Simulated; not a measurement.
# WOCl3, r2SCAN: a self-consistent calculation at fixed positions

Program: an electronic-structure code (development build), plane waves with its own PAW datasets. The cell is a crystal's, with a point defect. It was generated, and needn't be a real material.

## Input

Lengths are in Å, energies in eV and positions fractional. Keys for the starting density, mixing and convergence are left out.

```yaml
crystal:
  lattice:
    - [-0.029096, 0.082224, 3.892205]
    - [3.9912, -4.130728, 1.827956]
    - [4.10211, 4.212542, -1.889716]
  atoms:
    - { symbol: W, position: [0.99911, 0.000343, 0.995308] }
    - { symbol: O, position: [0.532054, 0.001578, 0.993975] }
    - { symbol: Cl, position: [0.343236, 0.805272, 0.327345] }
    - { symbol: Cl, position: [0.131662, 0.677469, 0.804874] }
    - { symbol: Cl, position: [0.824544, 0.189335, 0.672611] }
kpoints:
  mp_grid: { grid: [5, 3, 3], shift: [0.5, 0.5, 0.0] }
magnetization:
  spin_polarized: false
scf:
  occupations: { method: fermi_dirac }
  lower_state_search: "off"
hamiltonian:
  pseudopotentials: { kind: paw }
  xc: r2scan
basis:
  ecutwfc: 500
```

## Result

- Free energy: -14219.2209 eV per cell, -2843.8442 eV per atom (its zero depends on the PAW datasets)
- Energy extrapolated to zero smearing: -14219.1412 eV per cell
- Valence electrons: 41
- k-points at the start of the run: 23
- Spin: not polarised

Electrons near each atom are the smooth valence density's integral over a sphere (radii in Å: W 1.40, O 0.95, Cl 1.28). The spheres may overlap, only waves up to 11 Å⁻¹ are summed, and the values aren't ionic charges.

| Atom | Electrons |
|---|---|
| W 1 | 12.91 |
| O 2 | 5.78 |
| Cl 3 | 6.24 |
| Cl 4 | 6.34 |
| Cl 5 | 6.28 |

Long-wave Fourier components of the smooth valence density, as the integral over the cell of the density times exp(-iG·r), in electrons:

| h k l | d, Å | Re | Im |
|---|---|---|---|
| 0 0 1 | 5.894 | 13.4 | 6.11 |
| 0 1 0 | 5.776 | 18.4 | 5.37 |
| 0 1 -1 | 4.209 | 8.18 | 2.85 |
| 0 1 1 | 4.046 | 16.1 | 0.11 |
| 1 0 0 | 3.589 | 6.13 | -1.91 |
| 1 0 -1 | 3.527 | 8.39 | -6.73 |
| 1 1 0 | 3.484 | 11.7 | 1.32 |
| 1 1 -1 | 3.475 | 7.24 | 1.15 |
| 0 0 2 | 2.947 | 4.86 | 3.11 |
| 0 2 0 | 2.888 | 4.37 | -2.82 |
| 1 0 1 | 2.747 | 0.49 | 4.81 |
| 1 -1 0 | 2.743 | -5.39 | 2.78 |
| 1 -1 -1 | 2.692 | 4.18 | 0.95 |
| 1 1 1 | 2.677 | -3.78 | 5.22 |

This state isn't known to be the ground state.
